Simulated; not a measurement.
# F6CoSn, r2SCAN: a self-consistent calculation at fixed positions

Program: an electronic-structure code (development build), plane waves with its own PAW datasets. The cell is strained, with displaced atoms. It was generated, and needn't be a real material.

## Input

Lengths are in Å, energies in eV and positions fractional. Keys for the starting density, mixing and convergence are left out.

```yaml
crystal:
  lattice:
    - [5.309545, -0.013493, 0.065407]
    - [-2.666458, 4.625075, -0.029653]
    - [0.066084, -3.075743, 4.685918]
  atoms:
    - { symbol: F, position: [0.397953, 0.210406, 0.25524] }
    - { symbol: F, position: [0.039927, 0.456212, 0.270534] }
    - { symbol: F, position: [0.791595, 0.844606, 0.259898] }
    - { symbol: F, position: [0.586616, 0.765848, 0.765712] }
    - { symbol: F, position: [0.978462, 0.555147, 0.741645] }
    - { symbol: F, position: [0.178907, 0.144396, 0.729991] }
    - { symbol: Co, position: [0.497387, 0.977341, 0.48009] }
    - { symbol: Sn, position: [0.018265, 0.034611, 0.035365] }
kpoints:
  mp_grid: { grid: [4, 5, 4], shift: [0.0, 0.5, 0.0] }
magnetization:
  spin_polarized: true
scf:
  occupations: { method: cold, width: 0.1918 }
hamiltonian:
  pseudopotentials: { kind: paw }
  xc: r2scan
basis:
  ecutwfc: 500
```

## Result

- Free energy: -16028.9992 eV per cell, -2003.6249 eV per atom (its zero depends on the PAW datasets)
- Energy extrapolated to zero smearing: -16028.9992 eV per cell
- Valence electrons: 73
- k-points at the start of the run: 42
- Spin: collinear
- Total spin moment of the cell: about 3.0 μB

Electrons near each atom are the smooth valence density's integral over a sphere (radii in Å: F 0.96, Co 1.39, Sn 1.40). The spheres may overlap, only waves up to 11 Å⁻¹ are summed, and the values aren't ionic charges. The spin moments are the program's own, from other spheres that don't overlap.

| Atom | Electrons | Spin moment, μB |
|---|---|---|
| F 1 | 6.76 | 0.02 |
| F 2 | 6.75 | 0.02 |
| F 3 | 6.73 | 0.03 |
| F 4 | 6.68 | 0.02 |
| F 5 | 6.67 | 0.02 |
| F 6 | 6.68 | 0.02 |
| Co 7 | 15.39 | 2.70 |
| Sn 8 | 12.66 | 0.00 |

Long-wave Fourier components of the smooth valence density, as the integral over the cell of the density times exp(-iG·r), in electrons:

| h k l | d, Å | Re | Im |
|---|---|---|---|
| 0 0 1 | 4.687 | -6.01 | -3.94 |
| 1 0 0 | 4.394 | 2.27 | -2.18 |
| 0 1 -1 | 4.386 | 2.51 | 1.57 |
| 1 -1 0 | 4.356 | 2.30 | 3.61 |
| 1 -1 1 | 3.894 | 21.0 | -0.32 |
| 0 1 0 | 3.862 | 20.2 | 0.77 |
| 1 0 -1 | 3.806 | 18.6 | -0.51 |
| 1 0 1 | 2.822 | 19.3 | 0.76 |
| 0 1 -2 | 2.795 | 22.9 | 0.70 |
| 1 -1 -1 | 2.768 | 20.3 | -0.34 |
| 1 -2 1 | 2.669 | 6.42 | -1.61 |
| 1 1 -1 | 2.657 | 5.55 | -2.72 |
| 2 -1 0 | 2.654 | 3.08 | -0.80 |
| 1 -1 2 | 2.424 | -11.3 | -4.79 |

This state isn't known to be the ground state.
